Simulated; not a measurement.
# O9C3Ca2Na2, a composed functional: a self-consistent calculation at fixed positions

Program: an electronic-structure code (development build), plane waves with its own PAW datasets. The cell is strained, with displaced atoms. It was generated, and needn't be a real material.

## Input

Lengths are in Å, energies in eV and positions fractional. Keys for the starting density, mixing and convergence are left out.

```yaml
crystal:
  lattice:
    - [-5.067705, -0.02567, 0.078523]
    - [-0.084851, -5.722615, 3.501901]
    - [-0.027708, 5.664963, 3.41237]
  atoms:
    - { symbol: O, position: [0.503575, 0.904515, 0.287319] }
    - { symbol: O, position: [0.500494, 0.276805, 0.891461] }
    - { symbol: O, position: [0.266773, 0.869487, 0.562436] }
    - { symbol: O, position: [0.720309, 0.566127, 0.872512] }
    - { symbol: O, position: [0.721243, 0.874471, 0.568172] }
    - { symbol: O, position: [0.269104, 0.570373, 0.867335] }
    - { symbol: C, position: [0.490679, 0.890592, 0.468111] }
    - { symbol: C, position: [0.497988, 0.474769, 0.884552] }
    - { symbol: O, position: [0.01335, 0.042186, 0.040212] }
    - { symbol: O, position: [0.9886, 0.209106, 0.418907] }
    - { symbol: O, position: [0.003348, 0.416547, 0.215653] }
    - { symbol: C, position: [0.015256, 0.234367, 0.219199] }
    - { symbol: Ca, position: [0.020282, 0.212645, 0.782665] }
    - { symbol: Ca, position: [0.994042, 0.789922, 0.203048] }
    - { symbol: Na, position: [0.49192, 0.936618, 0.921285] }
    - { symbol: Na, position: [0.021691, 0.617948, 0.611846] }
kpoints:
  mp_grid: { grid: [4, 3, 3], shift: [0.0, 0.0, 0.0] }
magnetization:
  spin_polarized: false
scf:
  occupations: { method: gaussian, width: 0.1007 }
  lower_state_search: "off"
hamiltonian:
  pseudopotentials: { kind: paw }
  xc: { exchange: r2scan, correlation: pbe }
basis:
  ecutwfc: 500
```

## Result

- Free energy: -12504.5575 eV per cell, -781.5348 eV per atom (its zero depends on the PAW datasets)
- Energy extrapolated to zero smearing: -12504.5575 eV per cell
- Valence electrons: 104
- k-points at the start of the run: 19
- Spin: not polarised

Electrons near each atom are the smooth valence density's integral over a sphere (radii in Å: O 0.95, C 1.06, Ca 1.40, Na 1.40). The spheres may overlap, only waves up to 11 Å⁻¹ are summed, and the values aren't ionic charges.

| Atom | Electrons |
|---|---|
| O 1 | 6.05 |
| O 2 | 5.90 |
| O 3 | 5.97 |
| O 4 | 5.96 |
| O 5 | 5.90 |
| O 6 | 5.95 |
| C 7 | 5.67 |
| C 8 | 5.41 |
| O 9 | 6.03 |
| O 10 | 5.85 |
| O 11 | 6.07 |
| C 12 | 5.78 |
| Ca 13 | 8.42 |
| Ca 14 | 8.42 |
| Na 15 | 8.29 |
| Na 16 | 8.44 |

Long-wave Fourier components of the smooth valence density, as the integral over the cell of the density times exp(-iG·r), in electrons:

| h k l | d, Å | Re | Im |
|---|---|---|---|
| 0 1 0 | 5.950 | 8.38 | 7.58 |
| 0 0 1 | 5.867 | 6.92 | 8.76 |
| 0 1 -1 | 5.693 | -7.72 | -0.19 |
| 1 0 0 | 5.066 | 14.6 | -2.76 |
| 1 1 0 | 3.920 | -9.23 | -10.0 |
| 1 0 1 | 3.876 | -6.86 | -11.3 |
| 1 1 -1 | 3.803 | 10.5 | -1.03 |
| 1 -1 0 | 3.797 | -9.23 | 10.0 |
| 1 0 -1 | 3.793 | -10.3 | 10.7 |
| 1 -1 1 | 3.766 | 12.5 | -2.13 |
| 0 1 1 | 3.455 | -3.70 | -16.8 |
| 0 2 -1 | 3.349 | -3.60 | -9.15 |
| 0 1 -2 | 3.304 | -2.90 | 9.07 |
| 0 2 0 | 2.975 | 0.87 | 7.83 |

This state isn't known to be the ground state.
